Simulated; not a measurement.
# Sr3V2O8, r2SCAN: a self-consistent calculation at fixed positions

Program: an electronic-structure code (development build), plane waves with its own PAW datasets. The cell is strained, with displaced atoms. It was generated, and needn't be a real material.

## Input

Lengths are in Å, energies in eV and positions fractional. Keys for the starting density, mixing and convergence are left out.

```yaml
crystal:
  lattice:
    - [3.10655669, 1.75063289, 7.09863198]
    - [-2.82769378, 1.6263769, 7.01174079]
    - [0.0318225, -3.30456193, 7.03763903]
  atoms:
    - { symbol: Sr, position: [0.99956752, 0.00798304, 0.99701299] }
    - { symbol: Sr, position: [0.80183194, 0.79383844, 0.79692138] }
    - { symbol: Sr, position: [0.20240668, 0.20126296, 0.20097805] }
    - { symbol: V, position: [0.60067041, 0.59557939, 0.59196775] }
    - { symbol: V, position: [0.40086915, 0.40165059, 0.40939339] }
    - { symbol: O, position: [0.68139956, 0.67993461, 0.6646781] }
    - { symbol: O, position: [0.33294823, 0.31678666, 0.32126271] }
    - { symbol: O, position: [0.72700789, 0.24305597, 0.72886493] }
    - { symbol: O, position: [0.72299939, 0.73089818, 0.24737355] }
    - { symbol: O, position: [0.24345704, 0.72239096, 0.74084599] }
    - { symbol: O, position: [0.27529046, 0.75489817, 0.27179254] }
    - { symbol: O, position: [0.75677673, 0.26905871, 0.28142742] }
    - { symbol: O, position: [0.27467823, 0.27821014, 0.74343302] }
kpoints:
  mp_grid: { grid: [4, 4, 4], shift: [0.5, 0.5, 0.5] }
magnetization:
  spin_polarized: false
scf:
  occupations: { method: fermi_dirac }
  lower_state_search: "off"
hamiltonian:
  pseudopotentials: { kind: paw }
  xc: r2scan
basis:
  ecutwfc: 500
```

## Result

- Free energy: -21066.7378 eV per cell, -1620.5183 eV per atom (its zero depends on the PAW datasets)
- Energy extrapolated to zero smearing: -21066.7378 eV per cell
- Valence electrons: 104
- k-points at the start of the run: 32
- Spin: not polarised

Electrons near each atom are the smooth valence density's integral over a sphere (radii in Å: Sr 1.40, V 1.40, O 0.95). The spheres may overlap, only waves up to 11 Å⁻¹ are summed, and the values aren't ionic charges.

| Atom | Electrons |
|---|---|
| Sr 1 | 7.91 |
| Sr 2 | 7.92 |
| Sr 3 | 7.92 |
| V 4 | 14.68 |
| V 5 | 14.79 |
| O 6 | 5.73 |
| O 7 | 5.71 |
| O 8 | 5.71 |
| O 9 | 5.74 |
| O 10 | 5.66 |
| O 11 | 5.71 |
| O 12 | 5.66 |
| O 13 | 5.79 |

Long-wave Fourier components of the smooth valence density, as its integral over the cell times exp(-iG·r), in electrons:

| h k l | d, Å | Re | Im |
|---|---|---|---|
| 1 1 1 | 7.047 | 1.52 | -0.07 |
| 1 0 0 | 5.078 | -13.8 | 0.29 |
| 0 0 1 | 4.850 | -14.7 | 0.06 |
| 0 1 0 | 4.847 | -13.6 | -0.46 |
| 0 1 1 | 4.610 | 7.73 | -0.27 |
| 1 0 1 | 4.561 | 8.05 | -0.12 |
| 1 1 0 | 4.523 | 6.82 | 0.42 |
| 2 1 1 | 3.759 | -16.1 | -0.48 |
| 1 1 2 | 3.617 | -15.3 | 1.35 |
| 1 2 1 | 3.595 | -15.2 | -0.14 |
| 2 2 2 | 3.523 | -22.8 | 0.54 |
| 2 1 2 | 3.265 | 22.4 | 0.04 |
| 2 2 1 | 3.235 | 21.0 | -0.02 |
| 1 2 2 | 3.234 | 21.7 | -0.86 |

This state isn't known to be the ground state.
